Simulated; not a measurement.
# BiO8Be2Ag, PBEsol: a self-consistent calculation at fixed positions

Program: an electronic-structure code (development build), plane waves with its own PAW datasets. The cell is a known structure type with other elements put in, at an estimated volume, with no exact symmetry. It was generated, and needn't be a real material.

## Input

Lengths are in Å, energies in eV and positions fractional. Keys for the starting density, mixing and convergence are left out.

```yaml
crystal:
  lattice:
    - [-0.08635694, 5.0878867, -0.01061221]
    - [4.94758504, -0.08635694, 0.0731991]
    - [2.34525631, 2.51313937, -6.04471422]
  atoms:
    - { symbol: Bi, position: [0.50065, 0.474701, 0.022086] }
    - { symbol: O, position: [0.184425, 0.360802, 0.845781] }
    - { symbol: O, position: [0.654299, 0.046366, 0.138441] }
    - { symbol: O, position: [0.926958, 0.838037, 0.874597] }
    - { symbol: O, position: [0.187153, 0.799273, 0.166868] }
    - { symbol: Be, position: [0.011541, 0.014362, 0.001136] }
    - { symbol: O, position: [0.741372, 0.42604, 0.6454] }
    - { symbol: O, position: [0.59167, 0.394643, 0.335541] }
    - { symbol: O, position: [0.556803, 0.924819, 0.679493] }
    - { symbol: O, position: [0.084906, 0.221644, 0.315753] }
    - { symbol: Ag, position: [0.244096, 0.745011, 0.480882] }
    - { symbol: Be, position: [0.735109, 0.249103, 0.505039] }
kpoints:
  mp_grid: { grid: [4, 4, 3], shift: [0.0, 0.0, 0.5] }
magnetization:
  spin_polarized: false
scf:
  occupations: { method: fermi_dirac }
  lower_state_search: "off"
hamiltonian:
  pseudopotentials: { kind: paw }
  xc: pbesol
basis:
  ecutwfc: 420
```

## Result

- Free energy: -24414.6212 eV per cell, -2034.5518 eV per atom (its zero depends on the PAW datasets)
- Energy extrapolated to zero smearing: -24414.3777 eV per cell
- Valence electrons: 86
- k-points at the start of the run: 26
- Spin: not polarised

Electrons near each atom are the smooth valence density's integral over a sphere (radii in Å: Bi 1.40, O 0.95, Be 1.31, Ag 1.40). The spheres may overlap, only waves up to 11 Å⁻¹ are summed, and the values aren't ionic charges.

| Atom | Electrons |
|---|---|
| Bi 1 | 12.49 |
| O 2 | 5.39 |
| O 3 | 5.40 |
| O 4 | 5.42 |
| O 5 | 5.38 |
| Be 6 | 3.61 |
| O 7 | 5.44 |
| O 8 | 5.45 |
| O 9 | 5.35 |
| O 10 | 5.38 |
| Ag 11 | 17.61 |
| Be 12 | 4.43 |

Long-wave Fourier components of the smooth valence density, as its integral over the cell times exp(-iG·r), in electrons:

| h k l | d, Å | Re | Im |
|---|---|---|---|
| 0 0 1 | 6.074 | -2.07 | -4.62 |
| 1 0 1 | 4.697 | -10.1 | 11.3 |
| 1 0 0 | 4.686 | -8.53 | -10.3 |
| 0 1 0 | 4.626 | -7.33 | 8.23 |
| 0 1 1 | 4.534 | -5.06 | -10.8 |
| 1 -1 0 | 3.607 | -6.59 | -1.75 |
| 1 1 1 | 3.486 | -7.26 | -2.42 |
| 0 1 -1 | 3.178 | 1.15 | -6.75 |
| 1 0 2 | 3.173 | 4.10 | 1.27 |
| 1 0 -1 | 3.163 | 2.83 | 6.31 |
| 1 -1 1 | 3.134 | 19.7 | 4.08 |
| 0 1 2 | 3.090 | -4.57 | 8.03 |
| 1 -1 -1 | 3.070 | 24.2 | -0.57 |
| 1 1 0 | 3.047 | 21.3 | 4.17 |

This state isn't known to be the ground state.
